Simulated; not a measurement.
# In4As4Ca2, r2SCAN: a self-consistent calculation at fixed positions

Program: an electronic-structure code (development build), plane waves with its own PAW datasets. The cell matches entry 7707644 of the Crystallography Open Database, at 1.044 times its volume per atom.

## Input

Lengths are in Å, energies in eV and positions fractional. Keys for the starting density, mixing and convergence are left out.

```yaml
crystal:
  lattice:
    - [4.207643, 0.0, 0.0]
    - [-2.103822, 3.643929, 0.0]
    - [0.0, 0.0, 17.980011]
  atoms:
    - { symbol: In, position: [0.33333, 0.66667, 0.17198] }
    - { symbol: In, position: [0.66667, 0.33333, 0.67198] }
    - { symbol: In, position: [0.33333, 0.66667, 0.32802] }
    - { symbol: In, position: [0.66667, 0.33333, 0.82802] }
    - { symbol: As, position: [0.33333, 0.66667, 0.60362] }
    - { symbol: As, position: [0.66667, 0.33333, 0.10362] }
    - { symbol: As, position: [0.33333, 0.66667, 0.89638] }
    - { symbol: As, position: [0.66667, 0.33333, 0.39638] }
    - { symbol: Ca, position: [0.0, 0.0, 0.0] }
    - { symbol: Ca, position: [0.0, 0.0, 0.5] }
kpoints:
  mp_grid: { grid: [5, 5, 1], shift: [0.0, 0.0, 0.5] }
magnetization:
  spin_polarized: false
scf:
  occupations: { method: fermi_dirac }
  lower_state_search: "off"
hamiltonian:
  pseudopotentials: { kind: paw }
  xc: r2scan
basis:
  ecutwfc: 500
```

## Result

- Free energy: -45556.6940 eV per cell, -4555.6694 eV per atom (its zero depends on the PAW datasets)
- Energy extrapolated to zero smearing: -45556.6939 eV per cell
- Valence electrons: 132
- k-points at the start of the run: 5
- Spin: not polarised

Electrons near each atom are the smooth valence density's integral over a sphere (radii in Å: In 1.40, As 1.40, Ca 1.40). The spheres may overlap, only waves up to 11 Å⁻¹ are summed, and the values aren't ionic charges.

| Atom | Electrons |
|---|---|
| In 1 | 11.43 |
| In 2 | 11.43 |
| In 3 | 11.43 |
| In 4 | 11.43 |
| As 5 | 14.18 |
| As 6 | 14.18 |
| As 7 | 14.18 |
| As 8 | 14.18 |
| Ca 9 | 8.38 |
| Ca 10 | 8.38 |

Long-wave Fourier components of the smooth valence density, as its integral over the cell times exp(-iG·r), in electrons:

| h k l | d, Å | Re | Im |
|---|---|---|---|
| 0 0 2 | 8.990 | 6.52 | 0.00 |
| 0 0 4 | 4.495 | -42.9 | 0.00 |
| 1 -1 0 | 3.644 | -27.5 | 0.00 |
| 0 1 0 | 3.644 | -27.5 | 0.00 |
| 1 0 0 | 3.644 | -27.5 | 0.00 |
| 1 -1 1 | 3.571 | 2.81 | 0.00 |
| 1 -1 -1 | 3.571 | -2.81 | 0.00 |
| 1 0 1 | 3.571 | -2.81 | 0.00 |
| 1 0 -1 | 3.571 | 2.81 | 0.00 |
| 0 1 1 | 3.571 | 2.81 | 0.00 |
| 0 1 -1 | 3.571 | -2.81 | 0.00 |
| 1 -1 2 | 3.377 | 15.7 | 0.00 |
| 1 -1 -2 | 3.377 | 15.7 | 0.00 |
| 1 0 2 | 3.377 | 15.7 | 0.00 |

This state isn't known to be the ground state.
